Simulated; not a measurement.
# Pt2In4Yb2, PBE: a self-consistent calculation at fixed positions

Program: an electronic-structure code (development build), plane waves with its own PAW datasets. The cell is a known structure type with other elements put in, then strained and with its atoms displaced. It was generated, and needn't be a real material.

## Input

Lengths are in Å, energies in eV and positions fractional. Keys for the starting density, mixing and convergence are left out.

```yaml
crystal:
  lattice:
    - [4.409008, -0.026664, -0.009504]
    - [2.235982, -5.281485, -0.141984]
    - [0.015744, -0.192563, -7.304326]
  atoms:
    - { symbol: Pt, position: [0.804522, 0.422946, 0.75569] }
    - { symbol: Pt, position: [0.211105, 0.572212, 0.235227] }
    - { symbol: In, position: [0.35769, 0.274848, 0.946232] }
    - { symbol: In, position: [0.641668, 0.73017, 0.450827] }
    - { symbol: In, position: [0.628982, 0.729257, 0.049075] }
    - { symbol: In, position: [0.364116, 0.27073, 0.557919] }
    - { symbol: Yb, position: [0.045346, 0.850782, 0.753538] }
    - { symbol: Yb, position: [0.910468, 0.143736, 0.242634] }
kpoints:
  mp_grid: { grid: [5, 4, 3], shift: [0.5, 0.0, 0.0] }
magnetization:
  spin_polarized: false
scf:
  occupations: { method: fermi_dirac }
  lower_state_search: "off"
hamiltonian:
  pseudopotentials: { kind: paw }
  xc: pbe
basis:
  ecutwfc: 420
```

## Result

- Free energy: -75032.4611 eV per cell, -9379.0576 eV per atom (its zero depends on the PAW datasets)
- Energy extrapolated to zero smearing: -75032.3054 eV per cell
- Valence electrons: 136
- k-points at the start of the run: 31
- Spin: not polarised

Electrons near each atom are the smooth valence density's integral over a sphere (radii in Å: Pt 1.40, In 1.40, Yb 1.40). The spheres may overlap, only waves up to 11 Å⁻¹ are summed, and the values aren't ionic charges.

| Atom | Electrons |
|---|---|
| Pt 1 | 17.14 |
| Pt 2 | 17.09 |
| In 3 | 11.72 |
| In 4 | 11.61 |
| In 5 | 11.69 |
| In 6 | 11.63 |
| Yb 7 | 22.06 |
| Yb 8 | 22.03 |

Long-wave Fourier components of the smooth valence density, as its integral over the cell times exp(-iG·r), in electrons:

| h k l | d, Å | Re | Im |
|---|---|---|---|
| 0 0 1 | 7.297 | 3.75 | 1.01 |
| 0 1 0 | 5.262 | -7.75 | 0.07 |
| 0 1 1 | 4.378 | -6.93 | -0.66 |
| 0 1 -1 | 4.166 | 4.85 | 0.49 |
| 1 1 0 | 4.084 | 12.8 | 5.00 |
| 1 0 0 | 4.049 | 17.7 | 4.14 |
| 0 0 2 | 3.648 | -33.7 | -2.66 |
| 1 1 1 | 3.600 | 1.19 | -3.84 |
| 1 0 -1 | 3.566 | 2.02 | -4.00 |
| 1 1 -1 | 3.528 | 2.48 | 4.14 |
| 1 0 1 | 3.516 | 0.50 | 1.83 |
| 0 1 2 | 3.075 | -4.58 | 1.38 |
| 0 1 -2 | 2.927 | -3.02 | 0.22 |
| 1 2 0 | 2.761 | 15.9 | 0.97 |

This state isn't known to be the ground state.
